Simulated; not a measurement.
# Pb2Mo2, a composed functional: a self-consistent calculation at fixed positions

Program: an electronic-structure code (development build), plane waves with its own PAW datasets. The cell is a known structure type with other elements put in, at an estimated volume. It was generated, and needn't be a real material.

## Input

Lengths are in Å, energies in eV and positions fractional. Keys for the starting density, mixing and convergence are left out.

```yaml
crystal:
  lattice:
    - [4.057547, 0.0, 0.0]
    - [-2.028773, 3.513939, 0.0]
    - [0.0, 0.0, 5.655974]
  atoms:
    - { symbol: Pb, position: [0.3333, 0.6667, 0.25] }
    - { symbol: Pb, position: [0.6666, 0.3333, 0.75] }
    - { symbol: Mo, position: [0.0, 0.0, 0.0] }
    - { symbol: Mo, position: [0.0, 0.0, 0.5] }
kpoints:
  mp_grid: { grid: [5, 5, 3], shift: [0.0, 0.0, 0.5] }
magnetization:
  spin_polarized: false
scf:
  occupations: { method: fermi_dirac, width: 0.0152 }
  lower_state_search: "off"
hamiltonian:
  pseudopotentials: { kind: paw }
  xc:
    exchange: { pbe: { weight: 1.0, kappa: 1.111, mu: 0.2318 } }
    correlation: pbesol
basis:
  ecutwfc: 420
```

## Result

- Free energy: -33853.0298 eV per cell, -8463.2574 eV per atom (its zero depends on the PAW datasets)
- Energy extrapolated to zero smearing: -33853.0280 eV per cell
- Valence electrons: 56
- k-points at the start of the run: 18
- Spin: not polarised

Electrons near each atom are the smooth valence density's integral over a sphere (radii in Å: Pb 1.40, Mo 1.40). The spheres may overlap, only waves up to 11 Å⁻¹ are summed, and the values aren't ionic charges.

| Atom | Electrons |
|---|---|
| Pb 1 | 12.46 |
| Pb 2 | 12.46 |
| Mo 3 | 12.80 |
| Mo 4 | 12.80 |

Long-wave Fourier components of the smooth valence density, as its integral over the cell times exp(-iG·r), in electrons:

| h k l | d, Å | Re | Im |
|---|---|---|---|
| 0 1 0 | 3.514 | 9.26 | 0.00 |
| 1 0 0 | 3.514 | 9.26 | 0.00 |
| 1 -1 0 | 3.514 | 9.26 | 0.00 |
| 0 1 1 | 2.985 | 12.9 | 0.00 |
| 0 1 -1 | 2.985 | -12.9 | 0.00 |
| 1 0 1 | 2.985 | -12.9 | 0.00 |
| 1 0 -1 | 2.985 | 12.9 | 0.00 |
| 1 -1 1 | 2.985 | 12.9 | 0.00 |
| 1 -1 -1 | 2.985 | -12.9 | 0.00 |
| 0 0 2 | 2.828 | 0.18 | 0.00 |
| 0 1 2 | 2.203 | 15.2 | 0.00 |
| 0 1 -2 | 2.203 | 15.2 | 0.00 |
| 1 0 2 | 2.203 | 15.2 | 0.00 |
| 1 0 -2 | 2.203 | 15.2 | 0.00 |

This state isn't known to be the ground state.
